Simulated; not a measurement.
# CTb3In, HSE06: a self-consistent calculation at fixed positions

Program: an electronic-structure code (development build), plane waves with its own PAW datasets. The cell is a known structure type with other elements put in, at an estimated volume. It was generated, and needn't be a real material.

## Input

Lengths are in Å, energies in eV and positions fractional. Keys for the starting density, mixing and convergence are left out.

```yaml
crystal:
  lattice:
    - [4.99885641, 0.0, 0.0]
    - [0.0, 4.99885641, 0.0]
    - [0.0, 0.0, 4.99885641]
  atoms:
    - { symbol: C, position: [0.5, 0.5, 0.5] }
    - { symbol: Tb, position: [0.5, 0.5, 0.0], spin: 6.0 }
    - { symbol: Tb, position: [0.0, 0.5, 0.5], spin: 6.0 }
    - { symbol: Tb, position: [0.5, 0.0, 0.5], spin: 6.0 }
    - { symbol: In, position: [0.0, 0.0, 0.0] }
kpoints:
  mp_grid: { grid: [2, 2, 2], shift: [0, 0, 0] }
magnetization:
  spin_polarized: true
scf:
  occupations: { method: fermi_dirac }
hamiltonian:
  pseudopotentials: { kind: paw }
  xc: hse06
basis:
  ecutwfc: 420
```

## Result

The hybrid ran on the mesh above. Its free energy and density were then corrected to a 4×4×4 mesh, by adding the change that a PBE run showed between the two meshes.

- Free energy: -35691.9627 eV per cell, -7138.3925 eV per atom (its zero depends on the PAW datasets)
- Valence electrons: 74
- k-points at the start of the run: 4
- Spin: collinear
- Total spin moment of the cell: about 18.0 μB

Electrons near each atom are the smooth valence density's integral over a sphere (radii in Å: C 1.06, Tb 1.40, In 1.40). The spheres may overlap, only waves up to 11 Å⁻¹ are summed, and the values aren't ionic charges. The spin moments are the program's own, from other spheres that don't overlap.

| Atom | Electrons | Spin moment, μB |
|---|---|---|
| C 1 | 3.74 | -0.19 |
| Tb 2 | 16.66 | 6.02 |
| Tb 3 | 16.66 | 6.02 |
| Tb 4 | 16.66 | 6.02 |
| In 5 | 11.48 | -0.05 |

Long-wave Fourier components of the smooth valence density, as its integral over the cell times exp(-iG·r), in electrons:

| h k l | d, Å | Re | Im |
|---|---|---|---|
| 0 0 1 | 4.999 | -8.25 | 0.00 |
| 0 1 0 | 4.999 | -8.25 | 0.00 |
| 1 0 0 | 4.999 | -8.25 | 0.00 |
| 0 1 1 | 3.535 | -1.19 | 0.00 |
| 0 1 -1 | 3.535 | -1.19 | 0.00 |
| 1 0 1 | 3.535 | -1.19 | 0.00 |
| 1 0 -1 | 3.535 | -1.19 | 0.00 |
| 1 1 0 | 3.535 | -1.19 | 0.00 |
| 1 -1 0 | 3.535 | -1.19 | 0.00 |
| 1 1 1 | 2.886 | 38.2 | 0.00 |
| 1 1 -1 | 2.886 | 38.2 | 0.00 |
| 1 -1 1 | 2.886 | 38.2 | 0.00 |
| 1 -1 -1 | 2.886 | 38.2 | 0.00 |
| 0 0 2 | 2.499 | 37.6 | 0.00 |

This state isn't known to be the ground state. A hybrid can settle in a wrong state on a partly filled d or f shell, so these values are doubtful.
